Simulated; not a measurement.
# SrOs3Al2, PBE with spin-orbit coupling: a self-consistent calculation at fixed positions

Program: an electronic-structure code (development build), plane waves with its own PAW datasets. The cell is a known structure type with other elements put in, at an estimated volume. It was generated, and needn't be a real material.

## Input

Lengths are in Å, energies in eV and positions fractional. Keys for the starting density, mixing and convergence are left out.

```yaml
crystal:
  lattice:
    - [5.525293, 0.0, 0.0]
    - [-2.762647, 4.785049, 0.0]
    - [0.0, 0.0, 3.799279]
  atoms:
    - { symbol: Sr, position: [0.0, 0.0, 0.0] }
    - { symbol: Os, position: [0.5, 0.0, 0.5] }
    - { symbol: Os, position: [0.5, 0.5, 0.5] }
    - { symbol: Os, position: [0.0, 0.5, 0.5] }
    - { symbol: Al, position: [0.66667, 0.33333, 0.0] }
    - { symbol: Al, position: [0.33333, 0.66667, 0.0] }
kpoints:
  mp_grid: { grid: [4, 4, 5], shift: [0.0, 0.0, 0.0] }
magnetization:
  noncollinear: true
  spin_orbit: true
scf:
  occupations: { method: fermi_dirac }
hamiltonian:
  pseudopotentials: { kind: paw_fr }
  xc: pbe
basis:
  ecutwfc: 420
```

## Result

- Free energy: -38860.8965 eV per cell, -6476.8161 eV per atom (its zero depends on the PAW datasets)
- Energy extrapolated to zero smearing: -38860.8106 eV per cell
- Valence electrons: 64
- k-points at the start of the run: 12
- Spin: spinor wavefunctions, with every site's spin moment under 0.01 μB

Electrons near each atom are the smooth valence density's integral over a sphere (radii in Å: Sr 1.40, Os 1.40, Al 1.40). The spheres may overlap, only waves up to 11 Å⁻¹ are summed, and the values aren't ionic charges.

| Atom | Electrons |
|---|---|
| Sr 1 | 8.20 |
| Os 2 | 15.05 |
| Os 3 | 15.05 |
| Os 4 | 15.05 |
| Al 5 | 2.99 |
| Al 6 | 2.99 |

Long-wave Fourier components of the smooth valence density, as its integral over the cell times exp(-iG·r), in electrons:

| h k l | d, Å | Re | Im |
|---|---|---|---|
| 0 1 0 | 4.785 | -7.17 | 0.00 |
| 1 0 0 | 4.785 | -7.17 | 0.00 |
| 1 -1 0 | 4.785 | -7.17 | 0.00 |
| 0 0 1 | 3.799 | -25.2 | 0.00 |
| 0 1 1 | 2.975 | 13.0 | 0.00 |
| 0 1 -1 | 2.975 | 13.0 | 0.00 |
| 1 0 1 | 2.975 | 13.0 | 0.00 |
| 1 0 -1 | 2.975 | 13.0 | 0.00 |
| 1 -1 1 | 2.975 | 13.0 | 0.00 |
| 1 -1 -1 | 2.975 | 13.0 | 0.00 |
| 1 1 0 | 2.763 | -3.46 | 0.00 |
| 1 -2 0 | 2.763 | -3.46 | 0.00 |
| 2 -1 0 | 2.763 | -3.46 | 0.00 |
| 0 2 0 | 2.393 | 23.8 | 0.00 |

This state isn't known to be the ground state.
